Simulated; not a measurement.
# O4ClTl2Dy, revPBE: a self-consistent calculation at fixed positions

Program: an electronic-structure code (development build), plane waves with its own PAW datasets. The cell is a known structure type with other elements put in, at an estimated volume. It was generated, and needn't be a real material.

## Input

Lengths are in Å, energies in eV and positions fractional. Keys for the starting density, mixing and convergence are left out.

```yaml
crystal:
  lattice:
    - [3.849189, 0.0, 0.0]
    - [0.0, 3.849189, 0.0]
    - [0.0, 0.0, 8.878674]
  atoms:
    - { symbol: O, position: [0.5, 0.0, 0.842] }
    - { symbol: O, position: [0.0, 0.5, 0.842] }
    - { symbol: O, position: [0.5, 0.0, 0.158] }
    - { symbol: O, position: [0.0, 0.5, 0.158] }
    - { symbol: Cl, position: [0.0, 0.0, 0.5] }
    - { symbol: Tl, position: [0.5, 0.5, 0.7187] }
    - { symbol: Tl, position: [0.5, 0.5, 0.2813] }
    - { symbol: Dy, position: [0.0, 0.0, 0.0], spin: 5.0 }
kpoints:
  mp_grid: { grid: [5, 5, 2], shift: [0.5, 0.5, 0.0] }
magnetization:
  spin_polarized: true
  magnetic_field: -3.56
scf:
  occupations: { method: fermi_dirac }
hamiltonian:
  pseudopotentials: { kind: paw }
  xc: revpbe
basis:
  ecutwfc: 420
```

## Result

- Free energy: -36880.3108 eV per cell, -4610.0388 eV per atom (its zero depends on the PAW datasets)
- Energy extrapolated to zero smearing: -36880.2412 eV per cell
- Valence electrons: 77
- k-points at the start of the run: 26 (the crystal's symmetry wasn't imposed)
- Spin: collinear
- Total spin moment of the cell: about -5.3 μB

Electrons near each atom are the smooth valence density's integral over a sphere (radii in Å: O 0.95, Cl 1.28, Tl 1.40, Dy 1.40). The spheres may overlap, only waves up to 11 Å⁻¹ are summed, and the values aren't ionic charges. The spin moments are the program's own, from other spheres that don't overlap.

| Atom | Electrons | Spin moment, μB |
|---|---|---|
| O 1 | 5.64 | -0.08 |
| O 2 | 5.64 | -0.08 |
| O 3 | 5.64 | -0.08 |
| O 4 | 5.64 | -0.08 |
| Cl 5 | 6.12 | 0.01 |
| Tl 6 | 11.26 | 0.00 |
| Tl 7 | 11.26 | 0.00 |
| Dy 8 | 17.75 | -5.02 |

Long-wave Fourier components of the smooth valence density, as its integral over the cell times exp(-iG·r), in electrons:

| h k l | d, Å | Re | Im |
|---|---|---|---|
| 0 0 1 | 8.879 | 20.3 | 0.00 |
| 0 0 2 | 4.439 | -5.29 | 0.00 |
| 0 1 0 | 3.849 | 2.26 | 0.00 |
| 1 0 0 | 3.849 | 2.26 | 0.00 |
| 0 1 1 | 3.532 | 12.8 | 0.00 |
| 0 1 -1 | 3.532 | 12.8 | 0.00 |
| 1 0 1 | 3.532 | 12.8 | 0.00 |
| 1 0 -1 | 3.532 | 12.8 | 0.00 |
| 0 0 3 | 2.960 | -1.17 | 0.00 |
| 0 1 2 | 2.908 | 27.9 | 0.00 |
| 0 1 -2 | 2.908 | 27.9 | 0.00 |
| 1 0 2 | 2.908 | 27.9 | 0.00 |
| 1 0 -2 | 2.908 | 27.9 | 0.00 |
| 1 1 0 | 2.722 | 10.1 | 0.00 |

This state isn't known to be the ground state. An open f shell has many self-consistent states, and a run often ends in a higher one.
